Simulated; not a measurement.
# In4Bi2, r2SCAN with spin-orbit coupling: a self-consistent calculation at fixed positions

Program: an electronic-structure code (development build), plane waves with its own PAW datasets. The cell matches entry 1527697 of the Crystallography Open Database, at 0.993 times its volume per atom.

## Input

Lengths are in Å, energies in eV and positions fractional. Keys for the starting density, mixing and convergence are left out.

```yaml
crystal:
  lattice:
    - [5.463177, 0.0, 0.0]
    - [-2.731589, 4.731255, 0.0]
    - [0.0, 0.0, 6.524686]
  atoms:
    - { symbol: In, position: [0.0, 0.0, 0.0] }
    - { symbol: In, position: [0.0, 0.0, 0.5] }
    - { symbol: In, position: [0.3333, 0.6667, 0.75] }
    - { symbol: In, position: [0.6666, 0.3333, 0.25] }
    - { symbol: Bi, position: [0.3333, 0.6667, 0.25] }
    - { symbol: Bi, position: [0.6666, 0.3333, 0.75] }
kpoints:
  mp_grid: { grid: [4, 4, 3], shift: [0.0, 0.0, 0.5] }
magnetization:
  noncollinear: true
  spin_orbit: true
scf:
  occupations: { method: fermi_dirac }
hamiltonian:
  pseudopotentials: { kind: paw_fr }
  xc: r2scan
basis:
  ecutwfc: 500
```

## Result

- Free energy: -47163.4421 eV per cell, -7860.5737 eV per atom (its zero depends on the PAW datasets)
- Energy extrapolated to zero smearing: -47163.4027 eV per cell
- Valence electrons: 82
- k-points at the start of the run: 14
- Spin: spinor wavefunctions, with every site's spin moment under 0.01 μB

Electrons near each atom are the smooth valence density's integral over a sphere (radii in Å: In 1.40, Bi 1.40). The spheres may overlap, only waves up to 11 Å⁻¹ are summed, and the values aren't ionic charges.

| Atom | Electrons |
|---|---|
| In 1 | 11.34 |
| In 2 | 11.34 |
| In 3 | 11.38 |
| In 4 | 11.38 |
| Bi 5 | 12.89 |
| Bi 6 | 12.89 |

Long-wave Fourier components of the smooth valence density, as its integral over the cell times exp(-iG·r), in electrons:

| h k l | d, Å | Re | Im |
|---|---|---|---|
| 0 1 0 | 4.731 | -1.19 | 0.00 |
| 1 -1 0 | 4.731 | -1.20 | -0.01 |
| 1 0 0 | 4.731 | -1.20 | -0.01 |
| 0 1 1 | 3.830 | 1.46 | 0.00 |
| 0 1 -1 | 3.830 | -1.46 | 0.00 |
| 1 -1 1 | 3.830 | 1.46 | 0.00 |
| 1 -1 -1 | 3.830 | -1.46 | 0.00 |
| 1 0 1 | 3.830 | -1.46 | 0.00 |
| 1 0 -1 | 3.830 | 1.46 | 0.00 |
| 0 0 2 | 3.262 | -17.3 | 0.00 |
| 1 1 0 | 2.732 | 41.8 | 0.01 |
| 1 -2 0 | 2.732 | 41.8 | 0.01 |
| 2 -1 0 | 2.732 | 41.8 | 0.02 |
| 0 1 2 | 2.686 | 27.3 | 0.00 |

This state isn't known to be the ground state.
